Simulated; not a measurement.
# Pr2Fe2Si4, PBE: a self-consistent calculation at fixed positions

Program: an electronic-structure code (development build), plane waves with its own PAW datasets. The cell matches entry 1008441 of the Crystallography Open Database, at 0.992 times its volume per atom.

## Input

Lengths are in Å, energies in eV and positions fractional. Keys for the starting density, mixing and convergence are left out.

```yaml
crystal:
  lattice:
    - [4.092159, 0.0, 0.0]
    - [2.046079, -8.497488, 0.0]
    - [0.0, 0.0, -4.005389]
  atoms:
    - { symbol: Pr, position: [0.1039, 0.7922, 0.75] }
    - { symbol: Pr, position: [0.8961, 0.2078, 0.25] }
    - { symbol: Fe, position: [0.7507, 0.4986, 0.75] }
    - { symbol: Fe, position: [0.2493, 0.5014, 0.25] }
    - { symbol: Si, position: [0.4642, 0.0716, 0.75] }
    - { symbol: Si, position: [0.5358, 0.9284, 0.25] }
    - { symbol: Si, position: [0.32, 0.36, 0.75] }
    - { symbol: Si, position: [0.68, 0.64, 0.25] }
kpoints:
  mp_grid: { grid: [5, 2, 5], shift: [0.5, 0.0, 0.5] }
magnetization:
  spin_polarized: false
scf:
  occupations: { method: fermi_dirac }
  lower_state_search: "off"
hamiltonian:
  pseudopotentials: { kind: paw }
  xc: pbe
basis:
  ecutwfc: 420
```

## Result

- Free energy: -25377.8217 eV per cell, -3172.2277 eV per atom (its zero depends on the PAW datasets)
- Energy extrapolated to zero smearing: -25377.4178 eV per cell
- Valence electrons: 74
- k-points at the start of the run: 18
- Spin: not polarised

Electrons near each atom are the smooth valence density's integral over a sphere (radii in Å: Pr 1.40, Fe 1.40, Si 1.40). The spheres may overlap, only waves up to 11 Å⁻¹ are summed, and the values aren't ionic charges.

| Atom | Electrons |
|---|---|
| Pr 1 | 10.46 |
| Pr 2 | 10.46 |
| Fe 3 | 15.96 |
| Fe 4 | 15.96 |
| Si 5 | 3.60 |
| Si 6 | 3.60 |
| Si 7 | 3.74 |
| Si 8 | 3.74 |

Long-wave Fourier components of the smooth valence density, as its integral over the cell times exp(-iG·r), in electrons:

| h k l | d, Å | Re | Im |
|---|---|---|---|
| 0 1 0 | 8.498 | -22.7 | 0.00 |
| 0 2 0 | 4.249 | 14.5 | 0.00 |
| 1 0 0 | 3.978 | 7.02 | 0.00 |
| 1 1 0 | 3.978 | 7.02 | 0.00 |
| 0 1 1 | 3.623 | -9.35 | 0.00 |
| 0 1 -1 | 3.623 | 9.35 | 0.00 |
| 1 -1 0 | 3.317 | -4.57 | 0.00 |
| 1 2 0 | 3.317 | -4.57 | 0.00 |
| 0 2 1 | 2.914 | -6.15 | 0.00 |
| 0 2 -1 | 2.914 | 6.15 | 0.00 |
| 0 3 0 | 2.833 | -27.3 | 0.00 |
| 1 0 1 | 2.823 | -14.0 | 0.00 |
| 1 0 -1 | 2.823 | 14.0 | 0.00 |
| 1 1 1 | 2.823 | 14.0 | 0.00 |

This state isn't known to be the ground state.
